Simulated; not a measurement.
# Nd2Se2, PBE: a self-consistent calculation at fixed positions

Program: an electronic-structure code (development build), plane waves with its own PAW datasets. The cell is a known structure type with other elements put in, at an estimated volume. It was generated, and needn't be a real material.

## Input

Lengths are in Å, energies in eV and positions fractional. Keys for the starting density, mixing and convergence are left out.

```yaml
crystal:
  lattice:
    - [0.0, 5.94454959, 5.94454959]
    - [2.97227479, 0.0, 2.97227479]
    - [2.97227479, 2.97227479, 0.0]
  atoms:
    - { symbol: Nd, position: [0.0, 0.0, 0.0] }
    - { symbol: Nd, position: [0.5, 0.0, 0.0] }
    - { symbol: Se, position: [0.125, 0.25, 0.25] }
    - { symbol: Se, position: [0.625, 0.25, 0.25] }
kpoints:
  mp_grid: { grid: [3, 5, 5], shift: [0.5, 0.5, 0.5] }
magnetization:
  spin_polarized: true
scf:
  occupations: { method: cold, width: 0.0874 }
hamiltonian:
  pseudopotentials: { kind: paw }
  xc: pbe
basis:
  ecutwfc: 420
```

## Result

- Free energy: -25603.3503 eV per cell, -6400.8376 eV per atom (its zero depends on the PAW datasets)
- Energy extrapolated to zero smearing: -25603.3600 eV per cell
- Valence electrons: 60
- k-points at the start of the run: 38 (the crystal's symmetry wasn't imposed)
- Spin: collinear
- Total spin moment of the cell: about 8.0 μB

Electrons near each atom are the smooth valence density's integral over a sphere (radii in Å: Nd 1.40, Se 1.40). The spheres may overlap, only waves up to 11 Å⁻¹ are summed, and the values aren't ionic charges. The spin moments are the program's own, from other spheres that don't overlap.

| Atom | Electrons | Spin moment, μB |
|---|---|---|
| Nd 1 | 11.96 | 3.32 |
| Nd 2 | 11.96 | 3.32 |
| Se 3 | 15.62 | -0.02 |
| Se 4 | 15.62 | -0.02 |

Long-wave Fourier components of the smooth valence density, as the integral over the cell of the density times exp(-iG·r), in electrons:

| h k l | d, Å | Re | Im |
|---|---|---|---|
| 2 0 0 | 3.432 | 15.4 | -23.8 |
| 2 1 1 | 3.432 | 15.4 | 23.8 |
| 0 0 1 | 3.432 | 15.4 | -23.8 |
| 0 1 0 | 3.432 | 15.4 | -23.8 |
| 2 0 1 | 2.972 | -8.67 | 0.00 |
| 2 1 0 | 2.972 | -8.67 | 0.00 |
| 0 1 1 | 2.972 | -8.67 | 0.00 |
| 4 1 1 | 2.102 | 23.7 | 0.00 |
| 2 0 -1 | 2.102 | 23.7 | 0.00 |
| 2 -1 0 | 2.102 | 23.7 | 0.00 |
| 0 1 -1 | 2.102 | 23.7 | 0.00 |
| 2 1 2 | 2.102 | 23.7 | 0.00 |
| 2 2 1 | 2.102 | 23.7 | 0.00 |
| 4 0 1 | 1.792 | 4.62 | 13.8 |

This state isn't known to be the ground state. An open f shell has many self-consistent states, and a run often ends in a higher one.
